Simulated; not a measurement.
# Eu4Mg8, r2SCAN: a self-consistent calculation at fixed positions

Program: an electronic-structure code (development build), plane waves with its own PAW datasets. The cell is disordered. It was generated, and needn't be a real material.

## Input

Lengths are in Å, energies in eV and positions fractional. Keys for the starting density, mixing and convergence are left out.

```yaml
crystal:
  lattice:
    - [7.718735, -0.316699, 0.699685]
    - [-0.257675, 6.661198, 2.010926]
    - [0.095895, -0.522568, 7.34053]
  atoms:
    - { symbol: Eu, position: [0.474435, 0.268471, 0.167586] }
    - { symbol: Eu, position: [0.827277, 0.552374, 0.446249] }
    - { symbol: Eu, position: [0.076941, 0.014825, 0.090238] }
    - { symbol: Eu, position: [0.725101, 0.085099, 0.811055] }
    - { symbol: Mg, position: [0.369893, 0.192955, 0.629669] }
    - { symbol: Mg, position: [0.161975, 0.558803, 0.134189] }
    - { symbol: Mg, position: [0.584798, 0.910905, 0.474449] }
    - { symbol: Mg, position: [0.523816, 0.739824, 0.154192] }
    - { symbol: Mg, position: [0.057106, 0.443219, 0.80082] }
    - { symbol: Mg, position: [0.244913, 0.707438, 0.464468] }
    - { symbol: Mg, position: [0.045648, 0.159639, 0.478799] }
    - { symbol: Mg, position: [0.427817, 0.624837, 0.806557] }
kpoints:
  mp_grid: { grid: [3, 3, 3], shift: [0.0, 0.0, 0.0] }
magnetization:
  spin_polarized: false
scf:
  occupations: { method: fermi_dirac }
  lower_state_search: standard
hamiltonian:
  pseudopotentials: { kind: paw }
  xc: r2scan
basis:
  ecutwfc: 500
```

## Result

- Free energy: -50498.2849 eV per cell, -4208.1904 eV per atom (its zero depends on the PAW datasets)
- Energy extrapolated to zero smearing: -50497.8976 eV per cell
- Valence electrons: 148
- k-points at the start of the run: 14
- Spin: not polarised

Electrons near each atom are the smooth valence density's integral over a sphere (radii in Å: Eu 1.40, Mg 1.40). The spheres may overlap, only waves up to 11 Å⁻¹ are summed, and the values aren't ionic charges.

| Atom | Electrons |
|---|---|
| Eu 1 | 14.71 |
| Eu 2 | 14.68 |
| Eu 3 | 14.69 |
| Eu 4 | 14.72 |
| Mg 5 | 8.81 |
| Mg 6 | 8.95 |
| Mg 7 | 8.94 |
| Mg 8 | 8.91 |
| Mg 9 | 8.87 |
| Mg 10 | 8.88 |
| Mg 11 | 8.85 |
| Mg 12 | 8.86 |

Long-wave Fourier components of the smooth valence density, as its integral over the cell times exp(-iG·r), in electrons:

| h k l | d, Å | Re | Im |
|---|---|---|---|
| 1 0 0 | 7.691 | -5.97 | -8.91 |
| 0 0 1 | 7.128 | -4.60 | -7.28 |
| 0 1 0 | 6.774 | 1.00 | -5.70 |
| 0 1 1 | 5.582 | 15.0 | -3.16 |
| 1 0 1 | 5.572 | -11.4 | -7.63 |
| 1 -1 0 | 5.285 | -5.38 | 14.1 |
| 1 0 -1 | 4.941 | 6.19 | -8.94 |
| 1 1 0 | 4.903 | -2.97 | 3.69 |
| 1 1 1 | 4.587 | 13.7 | 13.5 |
| 1 -1 -1 | 4.451 | 29.4 | 19.9 |
| 0 1 -1 | 4.434 | -5.43 | -8.15 |
| 1 -1 1 | 4.066 | -10.9 | -3.21 |
| 2 0 0 | 3.846 | 16.9 | -11.9 |
| 1 1 -1 | 3.651 | 25.3 | 17.2 |

This state isn't known to be the ground state.
